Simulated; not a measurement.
# S4Cu2Sr2, PBE: a self-consistent calculation at fixed positions

Program: an electronic-structure code (development build), plane waves with its own PAW datasets. The cell is a known structure type with other elements put in, then strained and with its atoms displaced. It was generated, and needn't be a real material.

## Input

Lengths are in Å, energies in eV and positions fractional. Keys for the starting density, mixing and convergence are left out.

```yaml
crystal:
  lattice:
    - [4.037224, 0.029547, -0.004227]
    - [1.951117, -9.387549, -0.038755]
    - [0.004596, -0.017442, -4.358356]
  atoms:
    - { symbol: S, position: [0.945146, 0.112884, 0.75254] }
    - { symbol: S, position: [0.056528, 0.882895, 0.251248] }
    - { symbol: S, position: [0.186404, 0.640474, 0.765969] }
    - { symbol: S, position: [0.823739, 0.365473, 0.256183] }
    - { symbol: Cu, position: [0.055501, 0.877374, 0.759387] }
    - { symbol: Cu, position: [0.948973, 0.129694, 0.25106] }
    - { symbol: Sr, position: [0.319729, 0.369813, 0.748677] }
    - { symbol: Sr, position: [0.667757, 0.640045, 0.255915] }
kpoints:
  mp_grid: { grid: [5, 2, 4], shift: [0.5, 0.5, 0.5] }
magnetization:
  spin_polarized: false
scf:
  occupations: { method: fermi_dirac }
  lower_state_search: "off"
hamiltonian:
  pseudopotentials: { kind: paw }
  xc: pbe
basis:
  ecutwfc: 420
```

## Result

- Free energy: -23954.6279 eV per cell, -2994.3285 eV per atom (its zero depends on the PAW datasets)
- Energy extrapolated to zero smearing: -23954.6248 eV per cell
- Valence electrons: 82
- k-points at the start of the run: 20
- Spin: not polarised

Electrons near each atom are the smooth valence density's integral over a sphere (radii in Å: S 1.32, Cu 1.40, Sr 1.40). The spheres may overlap, only waves up to 11 Å⁻¹ are summed, and the values aren't ionic charges.

| Atom | Electrons |
|---|---|
| S 1 | 5.55 |
| S 2 | 5.54 |
| S 3 | 5.53 |
| S 4 | 5.53 |
| Cu 5 | 19.05 |
| Cu 6 | 18.95 |
| Sr 7 | 8.18 |
| Sr 8 | 8.19 |

Long-wave Fourier components of the smooth valence density, as its integral over the cell times exp(-iG·r), in electrons:

| h k l | d, Å | Re | Im |
|---|---|---|---|
| 0 1 0 | 9.401 | 15.0 | 0.04 |
| 0 2 0 | 4.701 | -2.42 | 0.20 |
| 0 0 1 | 4.358 | 0.86 | -0.05 |
| 0 1 1 | 3.966 | -13.8 | 1.35 |
| 1 0 0 | 3.959 | 35.0 | -0.79 |
| 0 1 -1 | 3.942 | 15.1 | 0.55 |
| 1 1 0 | 3.935 | 34.5 | -1.19 |
| 1 -1 0 | 3.417 | 20.1 | 0.87 |
| 1 2 0 | 3.372 | 16.1 | -0.29 |
| 0 2 1 | 3.209 | -27.7 | 2.53 |
| 0 2 -1 | 3.183 | 27.8 | -1.25 |
| 0 3 0 | 3.134 | -11.6 | 0.27 |
| 1 0 1 | 2.931 | 21.3 | -0.73 |
| 1 0 -1 | 2.930 | -19.6 | -0.75 |

This state isn't known to be the ground state.
